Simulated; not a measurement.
# SSn6Nb6, a composed functional: a self-consistent calculation at fixed positions

Program: an electronic-structure code (development build), plane waves with its own PAW datasets. The cell is a known structure type with other elements put in, then strained and with its atoms displaced. It was generated, and needn't be a real material.

## Input

Lengths are in Å, energies in eV and positions fractional. Keys for the starting density, mixing and convergence are left out.

```yaml
crystal:
  lattice:
    - [5.937297, -0.097778, 0.014219]
    - [-3.053327, 5.135521, 0.053054]
    - [0.023527, 0.114947, 9.89329]
  atoms:
    - { symbol: S, position: [0.009332, 0.016232, 0.002773] }
    - { symbol: Sn, position: [0.291555, 0.624871, 0.488357] }
    - { symbol: Sn, position: [0.648053, 0.334379, 0.501896] }
    - { symbol: Sn, position: [0.282828, 0.691823, 0.001257] }
    - { symbol: Sn, position: [0.636088, 0.336574, 0.993037] }
    - { symbol: Sn, position: [0.988073, 0.98791, 0.352375] }
    - { symbol: Sn, position: [0.961637, 0.997115, 0.67153] }
    - { symbol: Nb, position: [0.00877, 0.506888, 0.226783] }
    - { symbol: Nb, position: [0.492598, 0.982512, 0.23427] }
    - { symbol: Nb, position: [0.478356, 0.511894, 0.248971] }
    - { symbol: Nb, position: [0.499326, 0.00758, 0.74752] }
    - { symbol: Nb, position: [0.052925, 0.515831, 0.750943] }
    - { symbol: Nb, position: [0.508754, 0.464937, 0.772155] }
kpoints:
  mp_grid: { grid: [4, 4, 2], shift: [0.5, 0.0, 0.5] }
magnetization:
  spin_polarized: false
scf:
  occupations: { method: fermi_dirac }
  lower_state_search: "off"
hamiltonian:
  pseudopotentials: { kind: paw }
  xc: { exchange: rpw86, correlation: lyp }
basis:
  ecutwfc: 420
```

## Result

- Free energy: -64874.4259 eV per cell, -4990.3405 eV per atom (its zero depends on the PAW datasets)
- Energy extrapolated to zero smearing: -64874.2659 eV per cell
- Valence electrons: 168
- k-points at the start of the run: 16
- Spin: not polarised

Electrons near each atom are the smooth valence density's integral over a sphere (radii in Å: S 1.32, Sn 1.40, Nb 1.40). The spheres may overlap, only waves up to 11 Å⁻¹ are summed, and the values aren't ionic charges.

| Atom | Electrons |
|---|---|
| S 1 | 5.05 |
| Sn 2 | 12.36 |
| Sn 3 | 12.31 |
| Sn 4 | 12.53 |
| Sn 5 | 12.50 |
| Sn 6 | 12.26 |
| Sn 7 | 12.32 |
| Nb 8 | 11.40 |
| Nb 9 | 11.34 |
| Nb 10 | 11.32 |
| Nb 11 | 11.38 |
| Nb 12 | 11.37 |
| Nb 13 | 11.40 |

Long-wave Fourier components of the smooth valence density, as its integral over the cell times exp(-iG·r), in electrons:

| h k l | d, Å | Re | Im |
|---|---|---|---|
| 0 0 1 | 9.891 | -3.93 | 0.71 |
| 1 -1 0 | 5.201 | -16.9 | -0.61 |
| 0 1 0 | 5.083 | -16.4 | 0.39 |
| 1 0 0 | 5.053 | -13.3 | -6.36 |
| 0 0 2 | 4.946 | -19.4 | 0.99 |
| 1 -1 -1 | 4.617 | -13.8 | -5.72 |
| 1 -1 1 | 4.590 | -8.01 | -4.29 |
| 0 1 1 | 4.565 | -0.25 | 2.85 |
| 1 0 1 | 4.530 | -10.4 | -2.77 |
| 0 1 -1 | 4.479 | -11.0 | 0.00 |
| 1 0 -1 | 4.470 | -5.32 | -2.58 |
| 1 -1 -2 | 3.597 | -8.95 | -13.8 |
| 0 1 2 | 3.587 | -8.39 | -3.92 |
| 1 -1 2 | 3.571 | -4.95 | -0.31 |

This state isn't known to be the ground state.
